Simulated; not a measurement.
# Fe2Y2S2O2, r2SCAN +U: a self-consistent calculation at fixed positions

Program: an electronic-structure code (development build), plane waves with its own PAW datasets. The cell is a known structure type with other elements put in, then strained and with its atoms displaced. It was generated, and needn't be a real material.

## Input

Lengths are in Å, energies in eV and positions fractional. Keys for the starting density, mixing and convergence are left out.

```yaml
crystal:
  lattice:
    - [1.873332, 3.319359, 0.031914]
    - [-1.880543, 3.323522, 0.068437]
    - [-0.110477, 0.175254, 11.138135]
  atoms:
    - { symbol: Fe, position: [0.945929, 0.010429, 0.439498] }
    - { symbol: Fe, position: [0.003257, 0.040858, 0.944519] }
    - { symbol: "Y", position: [0.383463, 0.32676, 0.710061] }
    - { symbol: "Y", position: [0.712907, 0.62728, 0.195944] }
    - { symbol: S, position: [0.633493, 0.664476, 0.508557] }
    - { symbol: S, position: [0.392065, 0.316059, 0.026194] }
    - { symbol: O, position: [0.053634, 0.011332, 0.284354] }
    - { symbol: O, position: [0.952031, 0.948031, 0.795743] }
kpoints:
  mp_grid: { grid: [6, 6, 2], shift: [0.5, 0.0, 0.0] }
magnetization:
  spin_polarized: true
scf:
  occupations: { method: cold, width: 0.0551 }
hamiltonian:
  pseudopotentials: { kind: paw }
  xc: r2scan
  hubbard:
    projectors: all-electron-ortho-atomic
    sites: [{ species: Fe, l: d, u_eff: 3.12 }]
basis:
  ecutwfc: 500
```

## Result

- Free energy: -19646.3537 eV per cell, -2455.7942 eV per atom (its zero depends on the PAW datasets)
- Energy extrapolated to zero smearing: -19646.3537 eV per cell
- Valence electrons: 78
- k-points at the start of the run: 36
- Spin: collinear
- Total spin moment of the cell: about -6.0 μB

Electrons near each atom are the smooth valence density's integral over a sphere (radii in Å: Fe 1.40, Y 1.40, S 1.32, O 0.95). The spheres may overlap, only waves up to 11 Å⁻¹ are summed, and the values aren't ionic charges. The spin moments are the program's own, from other spheres that don't overlap.

| Atom | Electrons | Spin moment, μB |
|---|---|---|
| Fe 1 | 16.09 | -2.75 |
| Fe 2 | 16.17 | -2.55 |
| Y 3 | 8.88 | 0.08 |
| Y 4 | 8.81 | 0.04 |
| S 5 | 5.55 | -0.06 |
| S 6 | 5.60 | -0.03 |
| O 7 | 5.79 | -0.06 |
| O 8 | 5.83 | -0.04 |

Long-wave Fourier components of the smooth valence density, as its integral over the cell times exp(-iG·r), in electrons:

| h k l | d, Å | Re | Im |
|---|---|---|---|
| 0 0 1 | 11.133 | 1.38 | -0.92 |
| 0 0 2 | 5.566 | 7.00 | 12.9 |
| 0 0 3 | 3.711 | -1.21 | -2.28 |
| 1 1 0 | 3.320 | 25.2 | 1.62 |
| 0 1 0 | 3.270 | 23.3 | -3.79 |
| 1 0 0 | 3.265 | 22.2 | 5.70 |
| 1 1 1 | 3.209 | -11.6 | -1.39 |
| 0 1 1 | 3.165 | 6.58 | -3.73 |
| 1 1 -1 | 3.155 | 10.9 | -2.76 |
| 1 0 -1 | 3.135 | -5.39 | -1.70 |
| 1 0 1 | 3.131 | 8.16 | -6.97 |
| 0 1 -1 | 3.110 | -6.89 | -4.60 |
| 1 1 2 | 2.891 | 10.6 | 18.6 |
| 0 1 2 | 2.860 | 12.6 | 19.8 |

This state isn't known to be the ground state.
